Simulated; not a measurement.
# NaO2H2, ωPBEh: a self-consistent calculation at fixed positions

Program: an electronic-structure code (development build), plane waves with its own PAW datasets. The cell is a known structure type with other elements put in, at an estimated volume. It was generated, and needn't be a real material.

## Input

Lengths are in Å, energies in eV and positions fractional. Keys for the starting density, mixing and convergence are left out.

```yaml
crystal:
  lattice:
    - [3.389043, 0.0, 0.0]
    - [-1.694521, 2.934999, 0.0]
    - [0.0, 0.0, 4.992303]
  atoms:
    - { symbol: Na, position: [0.0, 0.0, 0.0] }
    - { symbol: O, position: [0.3333, 0.6667, 0.2153] }
    - { symbol: O, position: [0.6667, 0.3333, 0.7847] }
    - { symbol: H, position: [0.3333, 0.6667, 0.4537] }
    - { symbol: H, position: [0.6667, 0.3333, 0.5463] }
kpoints:
  mp_grid: { grid: [4, 4, 3], shift: [0, 0, 0] }
magnetization:
  spin_polarized: false
scf:
  occupations: { method: cold, width: 0.0105 }
hamiltonian:
  pseudopotentials: { kind: paw }
  xc: wpbeh
basis:
  ecutwfc: 420
```

## Result

The hybrid ran on the mesh above. Its free energy and density were then corrected to a 6×6×4 mesh, by adding the change that a PBE run showed between the two meshes.

- Free energy: -2650.1374 eV per cell, -530.0275 eV per atom (its zero depends on the PAW datasets)
- Valence electrons: 23
- k-points at the start of the run: 17
- Spin: not polarised

Electrons near each atom are the smooth valence density's integral over a sphere (radii in Å: Na 1.40, O 0.95, H 0.66). The spheres may overlap, only waves up to 11 Å⁻¹ are summed, and the values aren't ionic charges.

| Atom | Electrons |
|---|---|
| Na 1 | 8.70 |
| O 2 | 5.52 |
| O 3 | 5.52 |
| H 4 | 0.65 |
| H 5 | 0.65 |

Long-wave Fourier components of the smooth valence density, as its integral over the cell times exp(-iG·r), in electrons:

| h k l | d, Å | Re | Im |
|---|---|---|---|
| 0 0 1 | 4.992 | 8.86 | 0.00 |
| 1 0 0 | 2.935 | 1.78 | 0.00 |
| 0 1 0 | 2.935 | 1.78 | 0.00 |
| 1 -1 0 | 2.935 | 1.79 | 0.00 |
| 1 0 1 | 2.530 | -1.04 | 0.00 |
| 1 0 -1 | 2.530 | 12.5 | 0.00 |
| 0 1 1 | 2.530 | 12.5 | 0.00 |
| 0 1 -1 | 2.530 | -1.04 | 0.00 |
| 1 -1 1 | 2.530 | 12.5 | 0.00 |
| 1 -1 -1 | 2.530 | -1.03 | 0.00 |
| 0 0 2 | 2.496 | -0.22 | 0.00 |
| 0 1 2 | 1.901 | 9.09 | 0.00 |
| 0 1 -2 | 1.901 | 5.71 | 0.00 |
| 1 0 2 | 1.901 | 5.71 | 0.00 |

This state isn't known to be the ground state.
